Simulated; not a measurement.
# N6Ce4, PBE +U: a self-consistent calculation at fixed positions

Program: an electronic-structure code (development build), plane waves with its own PAW datasets. The cell is a known structure type with other elements put in, at an estimated volume. It was generated, and needn't be a real material.

## Input

Lengths are in Å, energies in eV and positions fractional. Keys for the starting density, mixing and convergence are left out.

```yaml
crystal:
  lattice:
    - [1.98324257, 3.43507695, 0.0]
    - [-1.98324257, 3.43507695, 6.26739054]
    - [3.96648513, 0.0, 6.26739054]
  atoms:
    - { symbol: "N", position: [0.1725, 0.4942, 0.1608] }
    - { symbol: "N", position: [0.6725, 0.9942, 0.6608] }
    - { symbol: "N", position: [0.3275, 0.0058, 0.3392] }
    - { symbol: "N", position: [0.8275, 0.5058, 0.8392] }
    - { symbol: Ce, position: [0.3725, 0.2942, 0.9608] }
    - { symbol: Ce, position: [0.8725, 0.7942, 0.4608] }
    - { symbol: Ce, position: [0.1275, 0.2058, 0.5392] }
    - { symbol: Ce, position: [0.6275, 0.7058, 0.0392] }
    - { symbol: "N", position: [0.0, 0.0, 0.0] }
    - { symbol: "N", position: [0.5, 0.5, 0.5] }
kpoints:
  mp_grid: { grid: [5, 3, 3], shift: [0.0, 0.0, 0.0] }
magnetization:
  spin_polarized: true
scf:
  occupations: { method: gaussian, width: 0.2123 }
hamiltonian:
  pseudopotentials: { kind: paw }
  xc: pbe
  hubbard:
    projectors: all-electron-ortho-atomic
    sites: [{ species: Ce, l: f, u: 4.62, j: 0.62 }]
basis:
  ecutwfc: 420
```

## Result

- Free energy: -28609.3016 eV per cell, -2860.9302 eV per atom (its zero depends on the PAW datasets)
- Energy extrapolated to zero smearing: -28609.1862 eV per cell
- Valence electrons: 78
- k-points at the start of the run: 23
- Spin: collinear, with every site's spin moment under 0.01 μB

Electrons near each atom are the smooth valence density's integral over a sphere (radii in Å: N 1.02, Ce 1.40). The spheres may overlap, only waves up to 11 Å⁻¹ are summed, and the values aren't ionic charges.

| Atom | Electrons |
|---|---|
| N 1 | 4.77 |
| N 2 | 4.77 |
| N 3 | 4.77 |
| N 4 | 4.77 |
| Ce 5 | 9.27 |
| Ce 6 | 9.27 |
| Ce 7 | 9.27 |
| Ce 8 | 9.27 |
| N 9 | 4.52 |
| N 10 | 4.52 |

Long-wave Fourier components of the smooth valence density, as its integral over the cell times exp(-iG·r), in electrons:

| h k l | d, Å | Re | Im |
|---|---|---|---|
| 0 1 1 | 6.267 | -2.38 | 0.00 |
| 1 1 0 | 3.435 | -11.1 | 0.00 |
| 1 0 1 | 3.435 | -11.1 | 0.00 |
| 0 1 -1 | 3.435 | -11.1 | 0.00 |
| 0 2 2 | 3.134 | -17.6 | 0.00 |
| 1 2 1 | 3.012 | 16.8 | 0.00 |
| 1 -1 0 | 3.012 | 16.8 | 0.00 |
| 1 0 -1 | 3.012 | 5.65 | 0.00 |
| 1 1 2 | 3.012 | 5.65 | 0.00 |
| 0 2 0 | 3.012 | 5.65 | 0.00 |
| 0 0 2 | 3.012 | 16.8 | 0.00 |
| 1 -2 -1 | 2.315 | 19.8 | 0.00 |
| 1 3 2 | 2.315 | 19.8 | 0.00 |
| 1 2 3 | 2.315 | 4.12 | 0.00 |

This state isn't known to be the ground state. An open f shell has many self-consistent states, and a run often ends in a higher one.
